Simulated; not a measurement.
# CsH, BLYP: a self-consistent calculation at fixed positions

Program: an electronic-structure code (development build), plane waves with its own PAW datasets. The cell is a known structure type with other elements put in, then strained and with its atoms displaced. It was generated, and needn't be a real material.

## Input

Lengths are in Å, energies in eV and positions fractional. Keys for the starting density, mixing and convergence are left out.

```yaml
crystal:
  lattice:
    - [-0.0516, 2.86381, 2.975082]
    - [3.257186, -0.071016, 2.994499]
    - [3.205466, 2.831506, -0.019296]
  atoms:
    - { symbol: Cs, position: [0.047036, 0.985499, 0.989078] }
    - { symbol: H, position: [0.487435, 0.574093, 0.415573] }
kpoints:
  mp_grid: { grid: [5, 5, 5], shift: [0.0, 0.0, 0.0] }
magnetization:
  spin_polarized: false
scf:
  occupations: { method: tetrahedron }
  lower_state_search: "off"
hamiltonian:
  pseudopotentials: { kind: paw }
  xc: blyp
basis:
  ecutwfc: 420
```

## Result

- Free energy: -5705.3846 eV per cell, -2852.6923 eV per atom (its zero depends on the PAW datasets)
- Valence electrons: 10
- k-points at the start of the run: 63
- Spin: not polarised

Electrons near each atom are the smooth valence density's integral over a sphere (radii in Å: Cs 1.40, H 0.66). The spheres may overlap, only waves up to 11 Å⁻¹ are summed, and the values aren't ionic charges.

| Atom | Electrons |
|---|---|
| Cs 1 | 6.71 |
| H 2 | 0.64 |

Long-wave Fourier components of the smooth valence density, as its integral over the cell times exp(-iG·r), in electrons:

| h k l | d, Å | Re | Im |
|---|---|---|---|
| 0 1 0 | 3.557 | 3.10 | 0.78 |
| 1 0 0 | 3.524 | 2.80 | -1.20 |
| 0 0 1 | 3.480 | 3.02 | -0.19 |
| 1 1 1 | 3.447 | 2.83 | -0.63 |
| 0 1 1 | 3.256 | 4.45 | 0.62 |
| 1 1 0 | 2.994 | 3.79 | -0.95 |
| 1 0 1 | 2.882 | 3.45 | -0.14 |
| 1 0 -1 | 2.204 | 1.55 | -0.64 |
| 1 2 1 | 2.204 | 1.64 | -0.23 |
| 1 -1 0 | 2.195 | 1.50 | -0.12 |
| 1 1 2 | 2.123 | 1.33 | 0.27 |
| 0 1 -1 | 2.090 | 1.12 | -0.42 |
| 2 1 1 | 2.063 | 1.19 | -0.21 |
| 0 2 1 | 1.946 | 0.08 | 0.28 |

This state isn't known to be the ground state.
